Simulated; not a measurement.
# Hf4As2, PBE: a self-consistent calculation at fixed positions

Program: an electronic-structure code (development build), plane waves with its own PAW datasets. The cell is disordered. It was generated, and needn't be a real material.

## Input

Lengths are in Å, energies in eV and positions fractional. Keys for the starting density, mixing and convergence are left out.

```yaml
crystal:
  lattice:
    - [5.309742, -0.785664, 0.679651]
    - [-0.217382, 4.896611, -0.305967]
    - [-1.23487, 0.425604, 4.789036]
  atoms:
    - { symbol: Hf, position: [0.5131, 0.764949, 0.017993] }
    - { symbol: Hf, position: [0.062719, 0.772438, 0.596717] }
    - { symbol: Hf, position: [0.92422, 0.435118, 0.088991] }
    - { symbol: Hf, position: [0.690827, 0.15367, 0.56553] }
    - { symbol: As, position: [0.309546, 0.216923, 0.975912] }
    - { symbol: As, position: [0.243178, 0.311042, 0.509853] }
kpoints:
  mp_grid: { grid: [4, 4, 4], shift: [0.0, 0.0, 0.0] }
magnetization:
  spin_polarized: false
scf:
  occupations: { method: fermi_dirac }
  lower_state_search: "off"
hamiltonian:
  pseudopotentials: { kind: paw }
  xc: pbe
basis:
  ecutwfc: 420
```

## Result

- Free energy: -72596.5201 eV per cell, -12099.4200 eV per atom (its zero depends on the PAW datasets)
- Energy extrapolated to zero smearing: -72596.4140 eV per cell
- Valence electrons: 134
- k-points at the start of the run: 36
- Spin: not polarised

Electrons near each atom are the smooth valence density's integral over a sphere (radii in Å: Hf 1.40, As 1.40). The spheres may overlap, only waves up to 11 Å⁻¹ are summed, and the values aren't ionic charges.

| Atom | Electrons |
|---|---|
| Hf 1 | 23.98 |
| Hf 2 | 24.06 |
| Hf 3 | 24.15 |
| Hf 4 | 24.03 |
| As 5 | 14.40 |
| As 6 | 14.50 |

Long-wave Fourier components of the smooth valence density, as its integral over the cell times exp(-iG·r), in electrons:

| h k l | d, Å | Re | Im |
|---|---|---|---|
| 1 0 0 | 5.260 | 6.01 | -0.54 |
| 0 0 1 | 4.918 | 2.16 | 9.93 |
| 0 1 0 | 4.815 | -4.64 | -7.22 |
| 1 -1 0 | 3.952 | -24.8 | 2.32 |
| 1 0 -1 | 3.853 | -22.1 | -0.30 |
| 0 1 1 | 3.458 | -22.8 | 25.7 |
| 0 1 -1 | 3.423 | -14.3 | -4.08 |
| 1 0 1 | 3.378 | -12.6 | -0.69 |
| 1 -1 -1 | 3.255 | -6.97 | 15.8 |
| 1 1 0 | 3.253 | -15.7 | 3.98 |
| 1 -1 1 | 2.932 | 13.0 | 18.2 |
| 1 1 -1 | 2.811 | -4.84 | -65.4 |
| 2 0 0 | 2.630 | 8.34 | -6.11 |
| 1 1 1 | 2.625 | -47.7 | -38.4 |

This state isn't known to be the ground state.
